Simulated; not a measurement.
# Sb4O6, r2SCAN: a self-consistent calculation at fixed positions

Program: an electronic-structure code (development build), plane waves with its own PAW datasets. The cell is a known structure type with other elements put in, at an estimated volume. It was generated, and needn't be a real material.

## Input

Lengths are in Å, energies in eV and positions fractional. Keys for the starting density, mixing and convergence are left out.

```yaml
crystal:
  lattice:
    - [5.357099, 0.0, 0.0]
    - [0.0, 5.357099, 0.0]
    - [0.0, 0.0, 5.357099]
  atoms:
    - { symbol: Sb, position: [0.75, 0.75, 0.75] }
    - { symbol: Sb, position: [0.75, 0.25, 0.25] }
    - { symbol: Sb, position: [0.25, 0.25, 0.75] }
    - { symbol: Sb, position: [0.25, 0.75, 0.25] }
    - { symbol: O, position: [0.0, 0.5, 0.5] }
    - { symbol: O, position: [0.0, 0.5, 0.0] }
    - { symbol: O, position: [0.5, 0.0, 0.5] }
    - { symbol: O, position: [0.0, 0.0, 0.5] }
    - { symbol: O, position: [0.5, 0.0, 0.0] }
    - { symbol: O, position: [0.5, 0.5, 0.0] }
kpoints:
  mp_grid: { grid: [4, 4, 4], shift: [0.0, 0.0, 0.0] }
magnetization:
  spin_polarized: false
scf:
  occupations: { method: tetrahedron }
  lower_state_search: "off"
hamiltonian:
  pseudopotentials: { kind: paw }
  xc: r2scan
basis:
  ecutwfc: 500
```

## Result

- Free energy: -29399.4356 eV per cell, -2939.9436 eV per atom (its zero depends on the PAW datasets)
- Valence electrons: 96
- k-points at the start of the run: 10
- Spin: not polarised

Electrons near each atom are the smooth valence density's integral over a sphere (radii in Å: Sb 1.40, O 0.95). The spheres may overlap, only waves up to 11 Å⁻¹ are summed, and the values aren't ionic charges.

| Atom | Electrons |
|---|---|
| Sb 1 | 12.84 |
| Sb 2 | 12.84 |
| Sb 3 | 12.84 |
| Sb 4 | 12.84 |
| O 5 | 5.64 |
| O 6 | 5.64 |
| O 7 | 5.64 |
| O 8 | 5.64 |
| O 9 | 5.64 |
| O 10 | 5.64 |

Long-wave Fourier components of the smooth valence density, as its integral over the cell times exp(-iG·r), in electrons:

| h k l | d, Å | Re | Im |
|---|---|---|---|
| 0 1 1 | 3.788 | -10.2 | 0.00 |
| 0 1 -1 | 3.788 | -10.2 | 0.00 |
| 1 0 1 | 3.788 | -10.2 | 0.00 |
| 1 0 -1 | 3.788 | -10.2 | 0.00 |
| 1 1 0 | 3.788 | -10.2 | 0.00 |
| 1 -1 0 | 3.788 | -10.2 | 0.00 |
| 1 1 1 | 3.093 | 0.00 | -36.0 |
| 1 1 -1 | 3.093 | 0.00 | 36.0 |
| 1 -1 1 | 3.093 | 0.00 | 36.0 |
| 1 -1 -1 | 3.093 | 0.00 | -36.0 |
| 0 0 2 | 2.679 | -6.92 | 0.00 |
| 0 2 0 | 2.679 | -6.92 | 0.00 |
| 2 0 0 | 2.679 | -6.92 | 0.00 |
| 1 1 2 | 2.187 | -6.74 | 0.00 |

This state isn't known to be the ground state.
